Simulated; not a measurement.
# Sn4Rh2, PBE: a self-consistent calculation at fixed positions

Program: an electronic-structure code (development build), plane waves with its own PAW datasets. The cell is a known structure type with other elements put in, at an estimated volume. It was generated, and needn't be a real material.

## Input

Lengths are in Å, energies in eV and positions fractional. Keys for the starting density, mixing and convergence are left out.

```yaml
crystal:
  lattice:
    - [-3.177313, 3.177313, 2.831185]
    - [3.177313, -3.177313, 2.831185]
    - [3.177313, 3.177313, -2.831185]
  atoms:
    - { symbol: Sn, position: [0.665, 0.165, 0.83] }
    - { symbol: Sn, position: [0.165, 0.335, 0.5] }
    - { symbol: Sn, position: [0.335, 0.835, 0.17] }
    - { symbol: Sn, position: [0.835, 0.665, 0.5] }
    - { symbol: Rh, position: [0.25, 0.25, 0.0] }
    - { symbol: Rh, position: [0.75, 0.75, 0.0] }
kpoints:
  mp_grid: { grid: [4, 4, 4], shift: [0.0, 0.0, 0.0] }
magnetization:
  spin_polarized: false
scf:
  occupations: { method: fermi_dirac, width: 0.0157 }
  lower_state_search: "off"
hamiltonian:
  pseudopotentials: { kind: paw }
  xc: pbe
basis:
  ecutwfc: 420
```

## Result

- Free energy: -36904.6849 eV per cell, -6150.7808 eV per atom (its zero depends on the PAW datasets)
- Energy extrapolated to zero smearing: -36904.6834 eV per cell
- Valence electrons: 90
- k-points at the start of the run: 13
- Spin: not polarised

Electrons near each atom are the smooth valence density's integral over a sphere (radii in Å: Sn 1.40, Rh 1.40). The spheres may overlap, only waves up to 11 Å⁻¹ are summed, and the values aren't ionic charges.

| Atom | Electrons |
|---|---|
| Sn 1 | 12.34 |
| Sn 2 | 12.34 |
| Sn 3 | 12.34 |
| Sn 4 | 12.34 |
| Rh 5 | 16.46 |
| Rh 6 | 16.46 |

Long-wave Fourier components of the smooth valence density, as its integral over the cell times exp(-iG·r), in electrons:

| h k l | d, Å | Re | Im |
|---|---|---|---|
| 1 -1 0 | 4.493 | 16.4 | 0.00 |
| 0 0 1 | 4.493 | 16.4 | 0.00 |
| 1 -1 -1 | 3.177 | 6.12 | 0.00 |
| 1 -1 1 | 3.177 | 6.12 | 0.00 |
| 1 1 -1 | 2.831 | 10.5 | 0.00 |
| 0 1 1 | 2.540 | 21.0 | 0.00 |
| 1 -2 0 | 2.540 | -21.0 | 0.00 |
| 1 -2 1 | 2.540 | 21.0 | 0.00 |
| 2 -1 0 | 2.540 | 21.0 | 0.00 |
| 2 -1 -1 | 2.540 | -21.0 | 0.00 |
| 0 1 -2 | 2.540 | -21.0 | 0.00 |
| 1 0 1 | 2.540 | -21.0 | 0.00 |
| 1 0 -2 | 2.540 | 21.0 | 0.00 |
| 0 2 -1 | 2.395 | -23.9 | 0.00 |

This state isn't known to be the ground state.
